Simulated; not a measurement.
# CrIr, a composed functional: a self-consistent calculation at fixed positions

Program: an electronic-structure code (development build), plane waves with its own PAW datasets. The cell is a known structure type with other elements put in, then strained and with its atoms displaced. It was generated, and needn't be a real material.

## Input

Lengths are in Å, energies in eV and positions fractional. Keys for the starting density, mixing and convergence are left out.

```yaml
crystal:
  lattice:
    - [2.736585, 0.143042, 0.052201]
    - [0.143042, 2.618055, -0.047562]
    - [0.073819, -0.067258, 4.024445]
  atoms:
    - { symbol: Cr, position: [0.932442, 0.001254, 0.050942] }
    - { symbol: Ir, position: [0.494881, 0.546581, 0.511108] }
kpoints:
  mp_grid: { grid: [7, 7, 5], shift: [0.0, 0.5, 0.5] }
magnetization:
  spin_polarized: false
scf:
  occupations: { method: gaussian, width: 0.2265 }
  lower_state_search: "off"
hamiltonian:
  pseudopotentials: { kind: paw }
  xc: { exchange: { b88: 0.66, pbe: 0.34 }, correlation: pbesol }
basis:
  ecutwfc: 420
```

## Result

- Free energy: -15362.5613 eV per cell, -7681.2807 eV per atom (its zero depends on the PAW datasets)
- Energy extrapolated to zero smearing: -15362.5324 eV per cell
- Valence electrons: 31
- k-points at the start of the run: 123
- Spin: not polarised

Electrons near each atom are the smooth valence density's integral over a sphere (radii in Å: Cr 1.40, Ir 1.40). The spheres may overlap, only waves up to 11 Å⁻¹ are summed, and the values aren't ionic charges.

| Atom | Electrons |
|---|---|
| Cr 1 | 13.56 |
| Ir 2 | 16.13 |

Long-wave Fourier components of the smooth valence density, as its integral over the cell times exp(-iG·r), in electrons:

| h k l | d, Å | Re | Im |
|---|---|---|---|
| 0 0 1 | 4.020 | -1.97 | -2.62 |
| 1 0 0 | 2.723 | -1.00 | 3.34 |
| 0 1 0 | 2.606 | 0.29 | 2.40 |
| 1 0 1 | 2.298 | 14.7 | 0.52 |
| 0 1 -1 | 2.225 | 13.5 | 0.75 |
| 1 0 -1 | 2.213 | 12.0 | 5.62 |
| 0 1 1 | 2.150 | 12.7 | -4.54 |
| 0 0 2 | 2.010 | 10.9 | -4.73 |
| 1 1 0 | 1.993 | 11.4 | 1.18 |
| 1 -1 0 | 1.789 | 9.47 | 3.84 |
| 1 1 1 | 1.786 | 1.43 | 2.00 |
| 1 1 -1 | 1.785 | -0.19 | 4.71 |
| 1 -1 1 | 1.667 | 1.47 | -0.37 |
| 1 0 2 | 1.649 | 1.38 | -0.77 |

This state isn't known to be the ground state.
